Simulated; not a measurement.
# CdNi3NK2Sb2Mn2, PBE: a self-consistent calculation at fixed positions

Program: an electronic-structure code (development build), plane waves with its own PAW datasets. The cell is a stack of two films. It was generated, and needn't be a real material.

## Input

Lengths are in Å, energies in eV and positions fractional. Keys for the starting density, mixing and convergence are left out.

```yaml
crystal:
  lattice:
    - [4.21168, 0.067649, -0.023671]
    - [-0.067649, -4.21191, 0.020612]
    - [-0.077958, -0.067885, 13.904986]
  atoms:
    - { symbol: Cd, position: [0.781992, 0.031211, 0.181758] }
    - { symbol: Ni, position: [0.267735, 0.087983, 0.062144] }
    - { symbol: Ni, position: [0.805765, 0.51486, 0.05978] }
    - { symbol: Ni, position: [0.242975, 0.539046, 0.181867] }
    - { symbol: "N", position: [0.287773, 0.535364, 0.061316] }
    - { symbol: K, position: [0.456687, 0.257618, 0.382727] }
    - { symbol: K, position: [0.920816, 0.713979, 0.853633] }
    - { symbol: Sb, position: [0.471535, 0.248802, 0.75017] }
    - { symbol: Sb, position: [0.942615, 0.720851, 0.492454] }
    - { symbol: Mn, position: [0.885383, 0.270209, 0.607976] }
    - { symbol: Mn, position: [0.497729, 0.713456, 0.600882] }
kpoints:
  mp_grid: { grid: [4, 4, 2], shift: [0.5, 0.5, 0.5] }
magnetization:
  spin_polarized: false
scf:
  occupations: { method: fermi_dirac }
  lower_state_search: "off"
hamiltonian:
  pseudopotentials: { kind: paw }
  xc: pbe
basis:
  ecutwfc: 420
```

## Result

- Free energy: -49995.1290 eV per cell, -4545.0117 eV per atom (its zero depends on the PAW datasets)
- Energy extrapolated to zero smearing: -49994.9086 eV per cell
- Valence electrons: 157
- k-points at the start of the run: 16
- Spin: not polarised

Electrons near each atom are the smooth valence density's integral over a sphere (radii in Å: Cd 1.40, Ni 1.38, N 1.02, K 1.40, Sb 1.40, Mn 1.40). The spheres may overlap, only waves up to 11 Å⁻¹ are summed, and the values aren't ionic charges.

| Atom | Electrons |
|---|---|
| Cd 1 | 18.75 |
| Ni 2 | 17.62 |
| Ni 3 | 17.53 |
| Ni 4 | 18.01 |
| N 5 | 4.92 |
| K 6 | 7.89 |
| K 7 | 7.90 |
| Sb 8 | 13.11 |
| Sb 9 | 13.33 |
| Mn 10 | 14.35 |
| Mn 11 | 14.36 |

Long-wave Fourier components of the smooth valence density, as its integral over the cell times exp(-iG·r), in electrons:

| h k l | d, Å | Re | Im |
|---|---|---|---|
| 0 0 1 | 13.904 | 13.9 | -16.1 |
| 0 0 2 | 6.952 | 10.4 | -63.8 |
| 0 0 3 | 4.635 | -20.7 | -16.6 |
| 0 1 0 | 4.210 | -13.5 | -5.75 |
| 1 0 0 | 4.210 | 2.40 | 6.85 |
| 1 0 -1 | 4.042 | 12.3 | -2.36 |
| 0 1 1 | 4.040 | 0.68 | -9.56 |
| 0 1 -1 | 4.019 | -1.96 | -5.72 |
| 1 0 1 | 4.017 | -3.73 | -19.7 |
| 1 0 -2 | 3.619 | 13.0 | 4.83 |
| 0 1 2 | 3.616 | -12.0 | 20.3 |
| 0 1 -2 | 3.586 | -2.92 | 8.98 |
| 1 0 2 | 3.584 | 17.9 | 1.47 |
| 0 0 4 | 3.476 | -13.1 | -14.7 |

This state isn't known to be the ground state.
